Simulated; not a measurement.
# Li2Os4, PBEsol: a self-consistent calculation at fixed positions

Program: an electronic-structure code (development build), plane waves with its own PAW datasets. The cell is a known structure type with other elements put in, at an estimated volume. It was generated, and needn't be a real material.

## Input

Lengths are in Å, energies in eV and positions fractional. Keys for the starting density, mixing and convergence are left out.

```yaml
crystal:
  lattice:
    - [2.992184, 0.0, 0.0]
    - [-1.496092, 2.591309, 0.0]
    - [0.0, 0.0, 9.646972]
  atoms:
    - { symbol: Li, position: [0.33333, 0.66667, 0.0] }
    - { symbol: Li, position: [0.66666, 0.33333, 0.5] }
    - { symbol: Os, position: [0.33333, 0.66667, 0.375] }
    - { symbol: Os, position: [0.66666, 0.33333, 0.875] }
    - { symbol: Os, position: [0.0, 0.0, 0.625] }
    - { symbol: Os, position: [0.0, 0.0, 0.125] }
kpoints:
  mp_grid: { grid: [7, 7, 2], shift: [0.0, 0.0, 0.0] }
magnetization:
  spin_polarized: false
scf:
  occupations: { method: fermi_dirac }
  lower_state_search: "off"
hamiltonian:
  pseudopotentials: { kind: paw }
  xc: pbesol
basis:
  ecutwfc: 420
```

## Result

- Free energy: -45400.1167 eV per cell, -7566.6861 eV per atom (its zero depends on the PAW datasets)
- Energy extrapolated to zero smearing: -45400.0419 eV per cell
- Valence electrons: 70
- k-points at the start of the run: 16
- Spin: not polarised

Electrons near each atom are the smooth valence density's integral over a sphere (radii in Å: Li 1.40, Os 1.40). The spheres may overlap, only waves up to 11 Å⁻¹ are summed, and the values aren't ionic charges.

| Atom | Electrons |
|---|---|
| Li 1 | 6.70 |
| Li 2 | 6.70 |
| Os 3 | 14.77 |
| Os 4 | 14.77 |
| Os 5 | 14.77 |
| Os 6 | 14.77 |

Long-wave Fourier components of the smooth valence density, as its integral over the cell times exp(-iG·r), in electrons:

| h k l | d, Å | Re | Im |
|---|---|---|---|
| 0 0 2 | 4.824 | 4.99 | -0.01 |
| 0 1 0 | 2.591 | 5.78 | 0.00 |
| 1 0 0 | 2.591 | 5.78 | 0.00 |
| 1 -1 0 | 2.591 | 5.78 | 0.00 |
| 0 1 1 | 2.503 | 8.86 | -5.86 |
| 0 1 -1 | 2.503 | -8.86 | -5.86 |
| 1 0 1 | 2.503 | -8.86 | 5.86 |
| 1 0 -1 | 2.503 | 8.86 | 5.86 |
| 1 -1 1 | 2.503 | 8.86 | -5.86 |
| 1 -1 -1 | 2.503 | -8.86 | -5.86 |
| 0 0 4 | 2.412 | -24.2 | -0.01 |
| 0 1 2 | 2.283 | -1.61 | -19.0 |
| 0 1 -2 | 2.283 | -1.61 | 19.0 |
| 1 0 2 | 2.283 | -1.61 | -19.0 |

This state isn't known to be the ground state.
